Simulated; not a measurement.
# CaF6Pd, PBE: a self-consistent calculation at fixed positions

Program: an electronic-structure code (development build), plane waves with its own PAW datasets. The cell is strained, with displaced atoms. It was generated, and needn't be a real material.

## Input

Lengths are in Å, energies in eV and positions fractional. Keys for the starting density, mixing and convergence are left out.

```yaml
crystal:
  lattice:
    - [2.62192, 4.487368, 0.00052]
    - [-2.61603, 4.483968, -0.016168]
    - [-2.602356, 1.485053, 4.908788]
  atoms:
    - { symbol: Ca, position: [0.510338, 0.993126, 0.519725] }
    - { symbol: F, position: [0.23021, 0.877251, 0.749662] }
    - { symbol: F, position: [0.864399, 0.473131, 0.807778] }
    - { symbol: F, position: [0.708598, 0.091057, 0.768361] }
    - { symbol: F, position: [0.733005, 0.160743, 0.217811] }
    - { symbol: F, position: [0.067184, 0.528328, 0.205908] }
    - { symbol: F, position: [0.390661, 0.853366, 0.242536] }
    - { symbol: Pd, position: [0.970667, 0.991416, 0.038088] }
kpoints:
  mp_grid: { grid: [4, 5, 4], shift: [0.5, 0.0, 0.0] }
magnetization:
  spin_polarized: false
scf:
  occupations: { method: fermi_dirac }
  lower_state_search: "off"
hamiltonian:
  pseudopotentials: { kind: paw }
  xc: pbe
basis:
  ecutwfc: 420
```

## Result

- Free energy: -13639.4603 eV per cell, -1704.9325 eV per atom (its zero depends on the PAW datasets)
- Energy extrapolated to zero smearing: -13639.4600 eV per cell
- Valence electrons: 70
- k-points at the start of the run: 40
- Spin: not polarised

Electrons near each atom are the smooth valence density's integral over a sphere (radii in Å: Ca 1.40, F 0.96, Pd 1.40). The spheres may overlap, only waves up to 11 Å⁻¹ are summed, and the values aren't ionic charges.

| Atom | Electrons |
|---|---|
| Ca 1 | 8.80 |
| F 2 | 6.65 |
| F 3 | 6.69 |
| F 4 | 6.81 |
| F 5 | 6.78 |
| F 6 | 6.68 |
| F 7 | 6.66 |
| Pd 8 | 18.20 |

Long-wave Fourier components of the smooth valence density, as its integral over the cell times exp(-iG·r), in electrons:

| h k l | d, Å | Re | Im |
|---|---|---|---|
| 0 0 1 | 4.920 | 13.1 | -2.55 |
| 1 0 0 | 4.332 | 10.0 | 7.14 |
| 0 1 1 | 4.314 | 4.95 | -0.45 |
| 1 1 0 | 4.296 | 9.89 | 1.13 |
| 0 1 0 | 3.867 | 24.2 | 1.79 |
| 1 0 -1 | 3.852 | 25.4 | 5.49 |
| 1 1 1 | 3.827 | 22.2 | 2.86 |
| 1 0 1 | 2.865 | 14.4 | 3.28 |
| 1 1 -1 | 2.854 | 10.5 | 2.68 |
| 0 1 2 | 2.848 | 9.97 | -7.91 |
| 1 -1 -1 | 2.619 | 2.10 | 0.18 |
| 2 1 0 | 2.599 | -1.42 | 6.52 |
| 1 2 1 | 2.595 | 2.39 | -0.99 |
| 0 1 -1 | 2.480 | 1.89 | -1.16 |

This state isn't known to be the ground state.
